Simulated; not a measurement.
# Ir4Mn12N4, a composed functional: a self-consistent calculation at fixed positions

Program: an electronic-structure code (development build), plane waves with its own PAW datasets. The cell is strained, with displaced atoms. It was generated, and needn't be a real material.

## Input

Lengths are in Å, energies in eV and positions fractional. Keys for the starting density, mixing and convergence are left out.

```yaml
crystal:
  lattice:
    - [3.847613, -0.029831, -3.799354]
    - [-0.022917, 7.423616, 0.036745]
    - [3.791897, 0.006914, 3.743638]
  atoms:
    - { symbol: Ir, position: [0.004737, 0.011272, 0.99576] }
    - { symbol: Ir, position: [0.982401, 0.500128, 0.029232] }
    - { symbol: Ir, position: [0.537474, 0.000151, 0.508559] }
    - { symbol: Ir, position: [0.517455, 0.497975, 0.484791] }
    - { symbol: Mn, position: [0.24009, 0.235048, 0.749572] }
    - { symbol: Mn, position: [0.220684, 0.772304, 0.72951] }
    - { symbol: Mn, position: [0.792596, 0.251534, 0.255706] }
    - { symbol: Mn, position: [0.709162, 0.756246, 0.260334] }
    - { symbol: Mn, position: [0.998417, 0.978635, 0.512139] }
    - { symbol: Mn, position: [0.980305, 0.492217, 0.475133] }
    - { symbol: Mn, position: [0.508064, 0.004292, 0.003186] }
    - { symbol: Mn, position: [0.479152, 0.491117, 0.00294] }
    - { symbol: Mn, position: [0.234989, 0.242653, 0.270685] }
    - { symbol: Mn, position: [0.2335, 0.744731, 0.252163] }
    - { symbol: Mn, position: [0.71752, 0.23241, 0.764542] }
    - { symbol: Mn, position: [0.7567, 0.755808, 0.763394] }
    - { symbol: "N", position: [0.985695, 0.222008, 0.491214] }
    - { symbol: "N", position: [0.024092, 0.730331, 0.478738] }
    - { symbol: "N", position: [0.51213, 0.251567, 0.028483] }
    - { symbol: "N", position: [0.497082, 0.747341, 0.015546] }
kpoints:
  mp_grid: { grid: [4, 3, 4], shift: [0.0, 0.5, 0.5] }
magnetization:
  spin_polarized: false
scf:
  occupations: { method: fermi_dirac }
  lower_state_search: "off"
hamiltonian:
  pseudopotentials: { kind: paw }
  xc: { exchange: { rpbe: 0.16, b88: 0.84 }, correlation: lyp }
basis:
  ecutwfc: 420
```

## Result

- Free energy: -96236.2564 eV per cell, -4811.8128 eV per atom (its zero depends on the PAW datasets)
- Energy extrapolated to zero smearing: -96235.8240 eV per cell
- Valence electrons: 268
- k-points at the start of the run: 24
- Spin: not polarised

Electrons near each atom are the smooth valence density's integral over a sphere (radii in Å: Ir 1.40, Mn 1.40, N 1.02). The spheres may overlap, only waves up to 11 Å⁻¹ are summed, and the values aren't ionic charges.

| Atom | Electrons |
|---|---|
| Ir 1 | 16.23 |
| Ir 2 | 16.16 |
| Ir 3 | 16.24 |
| Ir 4 | 16.10 |
| Mn 5 | 15.12 |
| Mn 6 | 15.51 |
| Mn 7 | 16.20 |
| Mn 8 | 15.70 |
| Mn 9 | 15.91 |
| Mn 10 | 15.68 |
| Mn 11 | 15.59 |
| Mn 12 | 15.53 |
| Mn 13 | 15.63 |
| Mn 14 | 16.04 |
| Mn 15 | 15.62 |
| Mn 16 | 15.22 |
| N 17 | 5.57 |
| N 18 | 5.66 |
| N 19 | 5.39 |
| N 20 | 5.35 |

Long-wave Fourier components of the smooth valence density, as its integral over the cell times exp(-iG·r), in electrons:

| h k l | d, Å | Re | Im |
|---|---|---|---|
| 0 1 0 | 7.423 | 5.90 | -1.23 |
| 1 0 0 | 5.407 | 4.24 | 5.91 |
| 0 0 1 | 5.328 | -2.65 | -6.44 |
| 1 -1 0 | 4.394 | -0.20 | 0.36 |
| 1 1 0 | 4.347 | 1.27 | -0.58 |
| 0 1 1 | 4.334 | -0.43 | 8.44 |
| 0 1 -1 | 4.323 | -0.26 | -15.1 |
| 1 0 1 | 3.819 | -15.2 | -4.09 |
| 1 0 -1 | 3.771 | -14.8 | 1.88 |
| 0 2 0 | 3.712 | -13.6 | -0.13 |
| 1 -1 1 | 3.405 | 9.93 | 5.66 |
| 1 1 1 | 3.388 | -9.66 | 2.74 |
| 1 -1 -1 | 3.375 | -9.81 | -3.16 |
| 1 1 -1 | 3.349 | 8.05 | -2.62 |

This state isn't known to be the ground state.
